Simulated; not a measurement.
# NdPd3, PBE: a self-consistent calculation at fixed positions

Program: an electronic-structure code (development build), plane waves with its own PAW datasets. The cell is a known structure type with other elements put in, then strained and with its atoms displaced. It was generated, and needn't be a real material.

## Input

Lengths are in Å, energies in eV and positions fractional. Keys for the starting density, mixing and convergence are left out.

```yaml
crystal:
  lattice:
    - [4.015771, 0.076437, 0.03129]
    - [0.076437, 4.109657, -0.011565]
    - [0.03129, -0.011565, 4.159304]
  atoms:
    - { symbol: Nd, position: [0.995222, 0.996769, 0.976708] }
    - { symbol: Pd, position: [0.030847, 0.483408, 0.47064] }
    - { symbol: Pd, position: [0.535024, 0.012921, 0.507946] }
    - { symbol: Pd, position: [0.496284, 0.492539, 0.993951] }
kpoints:
  mp_grid: { grid: [5, 5, 4], shift: [0.5, 0.0, 0.5] }
magnetization:
  spin_polarized: false
scf:
  occupations: { method: cold, width: 0.2193 }
  lower_state_search: "off"
hamiltonian:
  pseudopotentials: { kind: paw }
  xc: pbe
basis:
  ecutwfc: 420
```

## Result

- Free energy: -28250.6690 eV per cell, -7062.6672 eV per atom (its zero depends on the PAW datasets)
- Energy extrapolated to zero smearing: -28250.5719 eV per cell
- Valence electrons: 68
- k-points at the start of the run: 50
- Spin: not polarised

Electrons near each atom are the smooth valence density's integral over a sphere (radii in Å: Nd 1.40, Pd 1.40). The spheres may overlap, only waves up to 11 Å⁻¹ are summed, and the values aren't ionic charges.

| Atom | Electrons |
|---|---|
| Nd 1 | 11.78 |
| Pd 2 | 17.38 |
| Pd 3 | 17.39 |
| Pd 4 | 17.39 |

Long-wave Fourier components of the smooth valence density, as its integral over the cell times exp(-iG·r), in electrons:

| h k l | d, Å | Re | Im |
|---|---|---|---|
| 0 0 1 | 4.159 | -4.99 | -0.02 |
| 0 1 0 | 4.107 | -5.11 | -3.10 |
| 1 0 0 | 4.013 | -5.07 | 0.31 |
| 0 1 -1 | 2.931 | -5.18 | -1.48 |
| 1 1 0 | 2.926 | -4.57 | 5.53 |
| 0 1 1 | 2.914 | -5.52 | 4.81 |
| 1 0 1 | 2.910 | -5.58 | -2.54 |
| 1 0 -1 | 2.866 | -4.48 | 1.70 |
| 1 -1 0 | 2.818 | -4.47 | 4.60 |
| 1 1 1 | 2.401 | 32.0 | -0.42 |
| 1 1 -1 | 2.385 | 31.9 | -4.97 |
| 1 -1 1 | 2.349 | 31.6 | -1.95 |
| 1 -1 -1 | 2.317 | 30.2 | -6.12 |
| 0 0 2 | 2.079 | 26.2 | 3.61 |

This state isn't known to be the ground state.
